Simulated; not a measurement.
# SeI2, PBE: a self-consistent calculation at fixed positions

Program: an electronic-structure code (development build), plane waves with its own PAW datasets. The system is an isolated atom, molecule or cluster in a periodic box.

## Input

Lengths are in Å, energies in eV and positions fractional. Keys for the starting density, mixing and convergence are left out.

```yaml
crystal:
  lattice:
    - [16.091822, 0.0, 0.0]
    - [0.0, 16.091822, 0.0]
    - [0.0, 0.0, 16.091822]
  atoms:
    - { symbol: Se, position: [0.5, 0.5, 0.5] }
    - { symbol: I, position: [0.5, 0.5, 0.662643074] }
    - { symbol: I, position: [0.5, 0.5, 0.337356926] }
kpoints:
  mp_grid: { grid: [1, 1, 1], shift: [0.0, 0.0, 0.0] }
magnetization:
  spin_polarized: false
scf:
  occupations: { method: fermi_dirac }
  lower_state_search: "off"
hamiltonian:
  pseudopotentials: { kind: paw }
  xc: pbe
basis:
  ecutwfc: 420
```

## Result

- Free energy: -20493.5174 eV per cell, -6831.1725 eV per atom (its zero depends on the PAW datasets)
- Energy extrapolated to zero smearing: -20493.3782 eV per cell
- Valence electrons: 50
- k-points at the start of the run: 1
- Spin: not polarised

Electrons near each atom are the smooth valence density's integral over a sphere (radii in Å: Se 1.40, I 1.40). The spheres may overlap, only waves up to 11 Å⁻¹ are summed, and the values aren't ionic charges.

| Atom | Electrons |
|---|---|
| Se 1 | 14.71 |
| I 2 | 15.01 |
| I 3 | 15.01 |

Long-wave Fourier components of the smooth valence density, as its integral over the cell times exp(-iG·r), in electrons:

| h k l | d, Å | Re | Im |
|---|---|---|---|
| 0 0 1 | 16.092 | -33.1 | 0.00 |
| 0 1 0 | 16.092 | -49.0 | 0.00 |
| 1 0 0 | 16.092 | -49.0 | 0.00 |
| 0 1 1 | 11.379 | 32.5 | 0.00 |
| 0 1 -1 | 11.379 | 32.5 | 0.00 |
| 1 0 1 | 11.379 | 32.5 | 0.00 |
| 1 0 -1 | 11.379 | 32.5 | 0.00 |
| 1 1 0 | 11.379 | 48.0 | 0.00 |
| 1 -1 0 | 11.379 | 48.0 | 0.00 |
| 1 1 1 | 9.291 | -31.8 | 0.00 |
| 1 1 -1 | 9.291 | -31.8 | 0.00 |
| 1 -1 1 | 9.291 | -31.8 | 0.00 |
| 1 -1 -1 | 9.291 | -31.8 | 0.00 |
| 0 0 2 | 8.046 | 0.76 | 0.00 |

This state isn't known to be the ground state.
